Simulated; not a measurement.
# KO, PBE0: a self-consistent calculation at fixed positions

Program: an electronic-structure code (development build), plane waves with its own PAW datasets. The system is an isolated atom, molecule or cluster in a periodic box.

## Input

Lengths are in Å, energies in eV and positions fractional. Keys for the starting density, mixing and convergence are left out.

```yaml
crystal:
  lattice:
    - [12.997057, 0.0, 0.0]
    - [0.0, 12.997057, 0.0]
    - [0.0, 0.0, 12.997057]
  atoms:
    - { symbol: K, position: [0.5, 0.5, 0.413449847], spin: 2.0 }
    - { symbol: O, position: [0.5, 0.5, 0.586550153] }
kpoints:
  mp_grid: { grid: [1, 1, 1], shift: [0, 0, 0] }
magnetization:
  spin_polarized: true
scf:
  occupations: { method: gaussian, width: 0.0416 }
hamiltonian:
  pseudopotentials: { kind: paw }
  xc: pbe0
basis:
  ecutwfc: 420
total_charge: 1
```

## Result

- Free energy: -2097.0179 eV per cell, -1048.5089 eV per atom (its zero depends on the PAW datasets)
- Valence electrons: 14
- k-points at the start of the run: 1
- Spin: collinear
- Total spin moment of the cell: about 2.0 μB

Electrons near each atom are the smooth valence density's integral over a sphere (radii in Å: K 1.40, O 0.95). The spheres may overlap, only waves up to 11 Å⁻¹ are summed, and the values aren't ionic charges. The spin moments are the program's own, from other spheres that don't overlap.

| Atom | Electrons | Spin moment, μB |
|---|---|---|
| K 1 | 7.86 | 0.00 |
| O 2 | 5.07 | 1.77 |

Long-wave Fourier components of the smooth valence density, as its integral over the cell times exp(-iG·r), in electrons:

| h k l | d, Å | Re | Im |
|---|---|---|---|
| 0 0 1 | 12.997 | -11.7 | -1.07 |
| 0 1 0 | 12.997 | -13.7 | 0.00 |
| 1 0 0 | 12.997 | -13.7 | 0.00 |
| 0 1 1 | 9.190 | 11.4 | 1.02 |
| 0 1 -1 | 9.190 | 11.4 | -1.02 |
| 1 0 1 | 9.190 | 11.4 | 1.02 |
| 1 0 -1 | 9.190 | 11.4 | -1.02 |
| 1 1 0 | 9.190 | 13.4 | 0.00 |
| 1 -1 0 | 9.190 | 13.4 | 0.00 |
| 1 1 1 | 7.504 | -11.2 | -0.98 |
| 1 1 -1 | 7.504 | -11.2 | 0.98 |
| 1 -1 1 | 7.504 | -11.2 | -0.98 |
| 1 -1 -1 | 7.504 | -11.2 | 0.98 |
| 0 0 2 | 6.498 | 5.94 | 1.65 |

This state isn't known to be the ground state.
